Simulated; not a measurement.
# F6AuZn, PBE: a self-consistent calculation at fixed positions

Program: an electronic-structure code (development build), plane waves with its own PAW datasets. The cell is a known structure type with other elements put in, then strained and with its atoms displaced. It was generated, and needn't be a real material.

## Input

Lengths are in Å, energies in eV and positions fractional. Keys for the starting density, mixing and convergence are left out.

```yaml
crystal:
  lattice:
    - [2.582567, 4.788893, -0.016233]
    - [-2.189601, 4.562014, 0.005995]
    - [-0.151481, -3.122418, 4.605652]
  atoms:
    - { symbol: F, position: [0.244688, 0.627342, 0.782346] }
    - { symbol: F, position: [0.916735, 0.248695, 0.777622] }
    - { symbol: F, position: [0.620487, 0.910945, 0.785458] }
    - { symbol: F, position: [0.751891, 0.377543, 0.224577] }
    - { symbol: F, position: [0.101357, 0.752993, 0.228356] }
    - { symbol: F, position: [0.378202, 0.092329, 0.218125] }
    - { symbol: Au, position: [0.999235, 0.007199, 0.008259] }
    - { symbol: Zn, position: [0.502789, 0.495437, 0.502023] }
kpoints:
  mp_grid: { grid: [4, 5, 4], shift: [0.5, 0.5, 0.0] }
magnetization:
  spin_polarized: false
scf:
  occupations: { method: fermi_dirac }
  lower_state_search: "off"
hamiltonian:
  pseudopotentials: { kind: paw }
  xc: pbe
basis:
  ecutwfc: 420
```

## Result

- Free energy: -21311.5643 eV per cell, -2663.9455 eV per atom (its zero depends on the PAW datasets)
- Energy extrapolated to zero smearing: -21311.5088 eV per cell
- Valence electrons: 73
- k-points at the start of the run: 40
- Spin: not polarised

Electrons near each atom are the smooth valence density's integral over a sphere (radii in Å: F 0.96, Au 1.40, Zn 1.40). The spheres may overlap, only waves up to 11 Å⁻¹ are summed, and the values aren't ionic charges.

| Atom | Electrons |
|---|---|
| F 1 | 6.77 |
| F 2 | 6.74 |
| F 3 | 6.69 |
| F 4 | 6.80 |
| F 5 | 6.77 |
| F 6 | 6.71 |
| Au 7 | 19.08 |
| Zn 8 | 11.17 |

Long-wave Fourier components of the smooth valence density, as its integral over the cell times exp(-iG·r), in electrons:

| h k l | d, Å | Re | Im |
|---|---|---|---|
| 0 0 1 | 4.602 | 11.9 | -0.73 |
| 1 1 -1 | 4.418 | 5.86 | 0.51 |
| 1 0 0 | 4.182 | 6.21 | -0.39 |
| 0 1 0 | 3.931 | 6.24 | -0.86 |
| 1 1 0 | 3.860 | 25.9 | -0.82 |
| 1 0 -1 | 3.726 | 25.0 | 0.12 |
| 0 1 -1 | 3.510 | 25.0 | 0.34 |
| 1 1 -2 | 2.776 | 16.6 | 1.18 |
| 2 1 -1 | 2.715 | 3.57 | 0.25 |
| 1 0 1 | 2.704 | 15.6 | -0.46 |
| 0 1 1 | 2.648 | 16.0 | -0.72 |
| 1 2 -1 | 2.501 | 3.11 | 0.42 |
| 1 -1 0 | 2.379 | 2.46 | 0.15 |
| 1 1 1 | 2.374 | 0.87 | -1.29 |

This state isn't known to be the ground state.
